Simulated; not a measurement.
# Sr2Se6Ta2, PBE: a self-consistent calculation at fixed positions

Program: an electronic-structure code (development build), plane waves with its own PAW datasets. The cell is a known structure type with other elements put in, at an estimated volume. It was generated, and needn't be a real material.

## Input

Lengths are in Å, energies in eV and positions fractional. Keys for the starting density, mixing and convergence are left out.

```yaml
crystal:
  lattice:
    - [7.075678, 0.0, 0.0]
    - [-3.537839, 6.127717, 0.0]
    - [0.0, 0.0, 5.936707]
  atoms:
    - { symbol: Sr, position: [0.3333, 0.6667, 0.75] }
    - { symbol: Sr, position: [0.6666, 0.3333, 0.25] }
    - { symbol: Se, position: [0.1686, 0.3372, 0.25] }
    - { symbol: Se, position: [0.8314, 0.1686, 0.75] }
    - { symbol: Se, position: [0.6628, 0.8314, 0.25] }
    - { symbol: Se, position: [0.8314, 0.6628, 0.75] }
    - { symbol: Se, position: [0.1686, 0.8314, 0.25] }
    - { symbol: Se, position: [0.3372, 0.1686, 0.75] }
    - { symbol: Ta, position: [0.0, 0.0, 0.0] }
    - { symbol: Ta, position: [0.0, 0.0, 0.5] }
kpoints:
  mp_grid: { grid: [3, 3, 3], shift: [0.0, 0.0, 0.0] }
magnetization:
  spin_polarized: false
scf:
  occupations: { method: fermi_dirac }
  lower_state_search: "off"
hamiltonian:
  pseudopotentials: { kind: paw }
  xc: pbe
basis:
  ecutwfc: 420
```

## Result

- Free energy: -59778.6628 eV per cell, -5977.8663 eV per atom (its zero depends on the PAW datasets)
- Energy extrapolated to zero smearing: -59778.6157 eV per cell
- Valence electrons: 142
- k-points at the start of the run: 8
- Spin: not polarised

Electrons near each atom are the smooth valence density's integral over a sphere (radii in Å: Sr 1.40, Se 1.40, Ta 1.40). The spheres may overlap, only waves up to 11 Å⁻¹ are summed, and the values aren't ionic charges.

| Atom | Electrons |
|---|---|
| Sr 1 | 7.89 |
| Sr 2 | 7.89 |
| Se 3 | 15.20 |
| Se 4 | 15.20 |
| Se 5 | 15.20 |
| Se 6 | 15.20 |
| Se 7 | 15.20 |
| Se 8 | 15.20 |
| Ta 9 | 11.37 |
| Ta 10 | 11.37 |

Long-wave Fourier components of the smooth valence density, as its integral over the cell times exp(-iG·r), in electrons:

| h k l | d, Å | Re | Im |
|---|---|---|---|
| 0 1 0 | 6.128 | 27.0 | 0.00 |
| 1 0 0 | 6.128 | 27.0 | 0.00 |
| 1 -1 0 | 6.128 | 27.0 | 0.00 |
| 0 1 1 | 4.264 | 12.4 | 0.00 |
| 0 1 -1 | 4.264 | -12.4 | 0.00 |
| 1 0 1 | 4.264 | -12.4 | 0.00 |
| 1 0 -1 | 4.264 | 12.4 | 0.00 |
| 1 -1 1 | 4.264 | 12.4 | 0.00 |
| 1 -1 -1 | 4.264 | -12.4 | 0.00 |
| 1 1 0 | 3.538 | 2.17 | 0.00 |
| 1 -2 0 | 3.538 | 2.17 | 0.00 |
| 2 -1 0 | 3.538 | 2.17 | 0.01 |
| 0 2 0 | 3.064 | -24.4 | 0.00 |
| 2 0 0 | 3.064 | -24.4 | 0.00 |

This state isn't known to be the ground state.
